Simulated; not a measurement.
# C2Rb2Au, PBE: a self-consistent calculation at fixed positions

Program: an electronic-structure code (development build), plane waves with its own PAW datasets. The cell is a known structure type with other elements put in, then strained and with its atoms displaced. It was generated, and needn't be a real material.

## Input

Lengths are in Å, energies in eV and positions fractional. Keys for the starting density, mixing and convergence are left out.

```yaml
crystal:
  lattice:
    - [2.69651, 4.639066, 0.018501]
    - [-2.73451, 4.661005, -0.018476]
    - [0.036499, 1.4e-05, 5.285069]
  atoms:
    - { symbol: C, position: [0.007153, 0.002842, 0.3678] }
    - { symbol: C, position: [0.016661, 0.99393, 0.629029] }
    - { symbol: Rb, position: [0.326843, 0.347961, 0.29214] }
    - { symbol: Rb, position: [0.665277, 0.661434, 0.733265] }
    - { symbol: Au, position: [0.987468, 0.984289, 0.008394] }
kpoints:
  mp_grid: { grid: [4, 4, 4], shift: [0.5, 0.5, 0.0] }
magnetization:
  spin_polarized: false
scf:
  occupations: { method: methfessel_paxton, width: 0.07 }
  lower_state_search: "off"
hamiltonian:
  pseudopotentials: { kind: paw }
  xc: pbe
basis:
  ecutwfc: 420
```

## Result

- Free energy: -20184.5727 eV per cell, -4036.9145 eV per atom (its zero depends on the PAW datasets)
- Energy extrapolated to zero smearing: -20184.5728 eV per cell
- Valence electrons: 45
- k-points at the start of the run: 32
- Spin: not polarised

Electrons near each atom are the smooth valence density's integral over a sphere (radii in Å: C 1.06, Rb 1.40, Au 1.40). The spheres may overlap, only waves up to 11 Å⁻¹ are summed, and the values aren't ionic charges.

| Atom | Electrons |
|---|---|
| C 1 | 4.13 |
| C 2 | 4.03 |
| Rb 3 | 7.48 |
| Rb 4 | 7.48 |
| Au 5 | 18.23 |

Long-wave Fourier components of the smooth valence density, as its integral over the cell times exp(-iG·r), in electrons:

| h k l | d, Å | Re | Im |
|---|---|---|---|
| 0 0 1 | 5.285 | 8.99 | -0.69 |
| 0 1 0 | 4.706 | 15.1 | 1.80 |
| 1 0 0 | 4.673 | 15.9 | 0.58 |
| 1 1 0 | 4.650 | 16.0 | 2.35 |
| 0 1 -1 | 3.535 | 18.8 | 2.49 |
| 1 0 1 | 3.522 | 1.91 | 1.03 |
| 0 1 1 | 3.494 | 2.24 | 1.32 |
| 1 1 1 | 3.491 | 18.9 | 1.07 |
| 1 1 -1 | 3.491 | 1.26 | 2.71 |
| 1 0 -1 | 3.480 | 18.6 | 3.04 |
| 1 -1 0 | 2.715 | 21.6 | -0.17 |
| 1 2 0 | 2.702 | 21.1 | 2.39 |
| 2 1 0 | 2.683 | 21.0 | 2.22 |
| 0 0 2 | 2.642 | 3.53 | -0.08 |

This state isn't known to be the ground state.
